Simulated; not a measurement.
# Y2Cr2O6, RPBE: a self-consistent calculation at fixed positions

Program: an electronic-structure code (development build), plane waves with its own PAW datasets. The cell is a known structure type with other elements put in, at an estimated volume. It was generated, and needn't be a real material.

## Input

Lengths are in Å, energies in eV and positions fractional. Keys for the starting density, mixing and convergence are left out.

```yaml
crystal:
  lattice:
    - [1.8074314, 3.13056004, 0.0]
    - [-1.8074314, 3.13056004, 0.0]
    - [0.0, 0.0, 10.33379526]
  atoms:
    - { symbol: "Y", position: [0.0, 0.0, 0.0] }
    - { symbol: "Y", position: [0.0, 0.0, 0.5] }
    - { symbol: Cr, position: [0.3333, 0.3334, 0.25] }
    - { symbol: Cr, position: [0.6666, 0.6667, 0.75] }
    - { symbol: O, position: [0.0, 0.0, 0.25] }
    - { symbol: O, position: [0.0, 0.0, 0.75] }
    - { symbol: O, position: [0.3333, 0.3334, 0.077] }
    - { symbol: O, position: [0.6666, 0.6667, 0.577] }
    - { symbol: O, position: [0.3333, 0.3334, 0.423] }
    - { symbol: O, position: [0.6667, 0.6667, 0.923] }
kpoints:
  mp_grid: { grid: [6, 6, 2], shift: [0.0, 0.0, 0.5] }
magnetization:
  spin_polarized: false
scf:
  occupations: { method: fermi_dirac }
  lower_state_search: "off"
hamiltonian:
  pseudopotentials: { kind: paw }
  xc: rpbe
basis:
  ecutwfc: 420
```

## Result

- Free energy: -17898.4538 eV per cell, -1789.8454 eV per atom (its zero depends on the PAW datasets)
- Energy extrapolated to zero smearing: -17898.2021 eV per cell
- Valence electrons: 86
- k-points at the start of the run: 36
- Spin: not polarised

Electrons near each atom are the smooth valence density's integral over a sphere (radii in Å: Y 1.40, Cr 1.40, O 0.95). The spheres may overlap, only waves up to 11 Å⁻¹ are summed, and the values aren't ionic charges.

| Atom | Electrons |
|---|---|
| Y 1 | 9.18 |
| Y 2 | 9.18 |
| Cr 3 | 14.37 |
| Cr 4 | 14.37 |
| O 5 | 5.65 |
| O 6 | 5.65 |
| O 7 | 5.86 |
| O 8 | 5.86 |
| O 9 | 5.86 |
| O 10 | 5.86 |

Long-wave Fourier components of the smooth valence density, as its integral over the cell times exp(-iG·r), in electrons:

| h k l | d, Å | Re | Im |
|---|---|---|---|
| 0 0 2 | 5.167 | -5.85 | 0.00 |
| 1 0 0 | 3.131 | 1.43 | 0.00 |
| 0 1 0 | 3.131 | 1.43 | 0.01 |
| 1 1 0 | 3.131 | 1.44 | 0.00 |
| 1 0 1 | 2.996 | -23.5 | 0.00 |
| 1 0 -1 | 2.996 | 23.5 | 0.01 |
| 0 1 1 | 2.996 | -23.5 | 0.01 |
| 0 1 -1 | 2.996 | 23.5 | -0.01 |
| 1 1 1 | 2.996 | 23.5 | 0.00 |
| 1 1 -1 | 2.996 | -23.5 | 0.00 |
| 0 1 2 | 2.678 | 4.81 | 0.00 |
| 0 1 -2 | 2.678 | 4.81 | 0.00 |
| 1 0 2 | 2.678 | 4.81 | 0.00 |
| 1 0 -2 | 2.678 | 4.81 | 0.00 |

This state isn't known to be the ground state.
